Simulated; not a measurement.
# Fe2S2, a composed functional: a self-consistent calculation at fixed positions

Program: an electronic-structure code (development build), plane waves with its own PAW datasets. The cell is a known structure type with other elements put in, at an estimated volume. It was generated, and needn't be a real material.

## Input

Lengths are in Å, energies in eV and positions fractional. Keys for the starting density, mixing and convergence are left out.

```yaml
crystal:
  lattice:
    - [3.289298, 0.0, 0.0]
    - [-1.644649, 2.84862, 0.0]
    - [0.0, 0.0, 5.690681]
  atoms:
    - { symbol: Fe, position: [0.0, 0.0, 0.0], spin: 4.0 }
    - { symbol: Fe, position: [0.0, 0.0, 0.5], spin: -4.0 }
    - { symbol: S, position: [0.33333, 0.66667, 0.25], spin: 0.0 }
    - { symbol: S, position: [0.66666, 0.33333, 0.75], spin: 0.0 }
kpoints:
  mp_grid: { grid: [6, 6, 3], shift: [0, 0, 0] }
magnetization:
  spin_polarized: true
scf:
  occupations: { method: fermi_dirac }
hamiltonian:
  pseudopotentials: { kind: paw }
  xc: { exchange: pbe, correlation: pbe, exx: { coeff: 0.291 } }
basis:
  ecutwfc: 420
```

## Result

- Free energy: -10766.4414 eV per cell, -2691.6103 eV per atom (its zero depends on the PAW datasets)
- Energy extrapolated to zero smearing: -10766.4414 eV per cell
- Valence electrons: 44
- k-points at the start of the run: 17
- Spin: collinear
- Total spin moment of the cell: about 0.0 μB

Electrons near each atom are the smooth valence density's integral over a sphere (radii in Å: Fe 1.40, S 1.32). The spheres may overlap, only waves up to 11 Å⁻¹ are summed, and the values aren't ionic charges. The spin moments are the program's own, from other spheres that don't overlap.

| Atom | Electrons | Spin moment, μB |
|---|---|---|
| Fe 1 | 15.72 | 3.33 |
| Fe 2 | 15.71 | -3.33 |
| S 3 | 5.77 | 0.00 |
| S 4 | 5.77 | 0.00 |

Long-wave Fourier components of the smooth valence density, as its integral over the cell times exp(-iG·r), in electrons:

| h k l | d, Å | Re | Im |
|---|---|---|---|
| 0 1 0 | 2.849 | 19.5 | 0.00 |
| 1 0 0 | 2.849 | 19.6 | 0.00 |
| 1 -1 0 | 2.849 | 19.6 | 0.00 |
| 0 0 2 | 2.845 | 17.2 | 0.00 |
| 0 1 1 | 2.547 | 3.41 | 0.00 |
| 0 1 -1 | 2.547 | -3.41 | 0.00 |
| 1 0 1 | 2.547 | -3.26 | 0.00 |
| 1 0 -1 | 2.547 | 3.26 | 0.00 |
| 1 -1 1 | 2.547 | 3.26 | 0.00 |
| 1 -1 -1 | 2.547 | -3.26 | 0.00 |
| 0 1 2 | 2.013 | 17.8 | 0.00 |
| 0 1 -2 | 2.013 | 17.8 | 0.00 |
| 1 0 2 | 2.013 | 17.9 | 0.00 |
| 1 0 -2 | 2.013 | 17.9 | 0.00 |

This state isn't known to be the ground state.
